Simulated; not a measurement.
# Pd2YbSi2, a composed functional: a self-consistent calculation at fixed positions

Program: an electronic-structure code (development build), plane waves with its own PAW datasets. The cell is strained, with displaced atoms. It was generated, and needn't be a real material.

## Input

Lengths are in Å, energies in eV and positions fractional. Keys for the starting density, mixing and convergence are left out.

```yaml
crystal:
  lattice:
    - [-0.026846, 4.045898, 0.029033]
    - [4.007655, -0.026846, -0.025503]
    - [2.021126, 1.974551, -4.819702]
  atoms:
    - { symbol: Pd, position: [0.762638, 0.234114, 0.488342] }
    - { symbol: Pd, position: [0.288049, 0.794806, 0.476555] }
    - { symbol: Yb, position: [0.991259, 0.993635, 0.987408] }
    - { symbol: Si, position: [0.369929, 0.387828, 0.249964] }
    - { symbol: Si, position: [0.630448, 0.626301, 0.730366] }
kpoints:
  mp_grid: { grid: [3, 3, 2], shift: [0, 0, 0] }
magnetization:
  spin_polarized: false
scf:
  occupations: { method: fermi_dirac }
hamiltonian:
  pseudopotentials: { kind: paw }
  xc:
    exchange: pbe
    correlation: pbe
    exx: [{ coeff: 0.245, omega: 0.45 }, { coeff: 0.105 }]
basis:
  ecutwfc: 420
```

## Result

The hybrid ran on the mesh above. Its free energy and density were then corrected to a 5×5×4 mesh, by adding the change that a PBE run showed between the two meshes.

- Free energy: -29018.8609 eV per cell, -5803.7722 eV per atom (its zero depends on the PAW datasets)
- Valence electrons: 68
- k-points at the start of the run: 10
- Spin: not polarised

Electrons near each atom are the smooth valence density's integral over a sphere (radii in Å: Pd 1.40, Yb 1.40, Si 1.40). The spheres may overlap, only waves up to 11 Å⁻¹ are summed, and the values aren't ionic charges.

| Atom | Electrons |
|---|---|
| Pd 1 | 17.94 |
| Pd 2 | 17.96 |
| Yb 3 | 22.18 |
| Si 4 | 4.10 |
| Si 5 | 3.99 |

Long-wave Fourier components of the smooth valence density, as its integral over the cell times exp(-iG·r), in electrons:

| h k l | d, Å | Re | Im |
|---|---|---|---|
| 0 0 1 | 4.821 | -9.95 | -1.73 |
| 1 0 0 | 3.749 | 13.9 | 1.38 |
| 0 1 1 | 3.717 | 12.0 | 2.08 |
| 1 0 1 | 3.711 | 17.0 | 2.27 |
| 0 1 0 | 3.684 | 20.9 | 0.39 |
| 1 -1 0 | 2.866 | -4.40 | 1.87 |
| 1 1 1 | 2.828 | -3.94 | 5.83 |
| 1 0 -1 | 2.534 | 17.9 | -1.03 |
| 0 1 2 | 2.523 | 17.6 | 3.28 |
| 1 0 2 | 2.499 | 15.0 | 3.20 |
| 0 1 -1 | 2.492 | 11.0 | 0.24 |
| 1 -1 -1 | 2.484 | 33.6 | -4.41 |
| 1 -1 1 | 2.443 | 33.2 | 2.12 |
| 1 1 0 | 2.441 | 32.2 | -3.25 |

This state isn't known to be the ground state.
